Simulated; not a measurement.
# O12Si4Cu4, PBE +U: a self-consistent calculation at fixed positions

Program: an electronic-structure code (development build), plane waves with its own PAW datasets. The cell is a known structure type with other elements put in, at an estimated volume. It was generated, and needn't be a real material.

## Input

Lengths are in Å, energies in eV and positions fractional. Keys for the starting density, mixing and convergence are left out.

```yaml
crystal:
  lattice:
    - [4.73612405, 0.0, 0.0]
    - [0.0, 16.77377238, 0.0]
    - [0.0, 0.0, 2.89100901]
  atoms:
    - { symbol: O, position: [0.807, 0.0765, 0.5], spin: 0.0 }
    - { symbol: O, position: [0.807, 0.5765, 0.5], spin: 0.0 }
    - { symbol: O, position: [0.193, 0.3265, 0.5], spin: 0.0 }
    - { symbol: O, position: [0.193, 0.8265, 0.5], spin: 0.0 }
    - { symbol: O, position: [0.302, 0.0, 0.0], spin: 0.0 }
    - { symbol: O, position: [0.302, 0.5, 0.0], spin: 0.0 }
    - { symbol: O, position: [0.698, 0.25, 0.0], spin: 0.0 }
    - { symbol: O, position: [0.698, 0.75, 0.0], spin: 0.0 }
    - { symbol: Si, position: [0.08, 0.0, 0.5], spin: 0.0 }
    - { symbol: Si, position: [0.08, 0.5, 0.5], spin: 0.0 }
    - { symbol: Si, position: [0.92, 0.25, 0.5], spin: 0.0 }
    - { symbol: Si, position: [0.92, 0.75, 0.5], spin: 0.0 }
    - { symbol: Cu, position: [0.5, 0.125, 0.0], spin: 1.0 }
    - { symbol: Cu, position: [0.5, 0.625, 0.0], spin: 1.0 }
    - { symbol: Cu, position: [0.5, 0.375, 0.0], spin: 1.0 }
    - { symbol: Cu, position: [0.5, 0.875, 0.0], spin: 1.0 }
    - { symbol: O, position: [0.807, 0.4235, 0.5], spin: 0.0 }
    - { symbol: O, position: [0.807, 0.9235, 0.5], spin: 0.0 }
    - { symbol: O, position: [0.193, 0.1735, 0.5], spin: 0.0 }
    - { symbol: O, position: [0.193, 0.6735, 0.5], spin: 0.0 }
kpoints:
  mp_grid: { grid: [4, 1, 6], shift: [0.0, 0.5, 0.0] }
magnetization:
  spin_polarized: true
scf:
  occupations: { method: fermi_dirac }
hamiltonian:
  pseudopotentials: { kind: paw }
  xc: pbe
  hubbard:
    projectors: all-electron-ortho-atomic
    sites: [{ species: Cu, l: d, u_eff: 3.26 }]
basis:
  ecutwfc: 420
```

## Result

- Free energy: -35844.3494 eV per cell, -1792.2175 eV per atom (its zero depends on the PAW datasets)
- Energy extrapolated to zero smearing: -35844.2359 eV per cell
- Valence electrons: 164
- k-points at the start of the run: 12
- Spin: collinear
- Total spin moment of the cell: about 4.0 μB

Electrons near each atom are the smooth valence density's integral over a sphere (radii in Å: O 0.95, Si 1.40, Cu 1.40). The spheres may overlap, only waves up to 11 Å⁻¹ are summed, and the values aren't ionic charges. The spin moments are the program's own, from other spheres that don't overlap.

| Atom | Electrons | Spin moment, μB |
|---|---|---|
| O 1 | 5.57 | 0.31 |
| O 2 | 5.57 | 0.31 |
| O 3 | 5.57 | 0.31 |
| O 4 | 5.57 | 0.31 |
| O 5 | 5.75 | 0.00 |
| O 6 | 5.75 | 0.00 |
| O 7 | 5.75 | 0.00 |
| O 8 | 5.75 | 0.00 |
| Si 9 | 4.77 | -0.01 |
| Si 10 | 4.77 | -0.01 |
| Si 11 | 4.77 | -0.01 |
| Si 12 | 4.77 | -0.01 |
| Cu 13 | 18.25 | 0.32 |
| Cu 14 | 18.25 | 0.32 |
| Cu 15 | 18.25 | 0.32 |
| Cu 16 | 18.25 | 0.32 |
| O 17 | 5.57 | 0.31 |
| O 18 | 5.57 | 0.31 |
| O 19 | 5.57 | 0.31 |
| O 20 | 5.57 | 0.31 |

Long-wave Fourier components of the smooth valence density, as its integral over the cell times exp(-iG·r), in electrons:

| h k l | d, Å | Re | Im |
|---|---|---|---|
| 1 0 0 | 4.736 | -51.3 | 0.00 |
| 0 4 0 | 4.193 | -51.8 | 0.00 |
| 1 2 0 | 4.124 | 0.00 | -0.14 |
| 1 -2 0 | 4.124 | 0.00 | -0.14 |
| 1 4 0 | 3.140 | 52.2 | 0.00 |
| 1 -4 0 | 3.140 | 52.2 | 0.00 |
| 0 0 1 | 2.891 | 37.2 | 0.00 |
| 1 0 1 | 2.468 | -69.9 | 0.00 |
| 1 0 -1 | 2.468 | -69.9 | 0.00 |
| 1 6 0 | 2.408 | 0.00 | -41.7 |
| 1 -6 0 | 2.408 | 0.00 | -41.7 |
| 0 4 1 | 2.380 | -28.3 | 0.00 |
| 0 4 -1 | 2.380 | -28.3 | 0.00 |
| 2 0 0 | 2.368 | 18.7 | 0.00 |

This state isn't known to be the ground state.
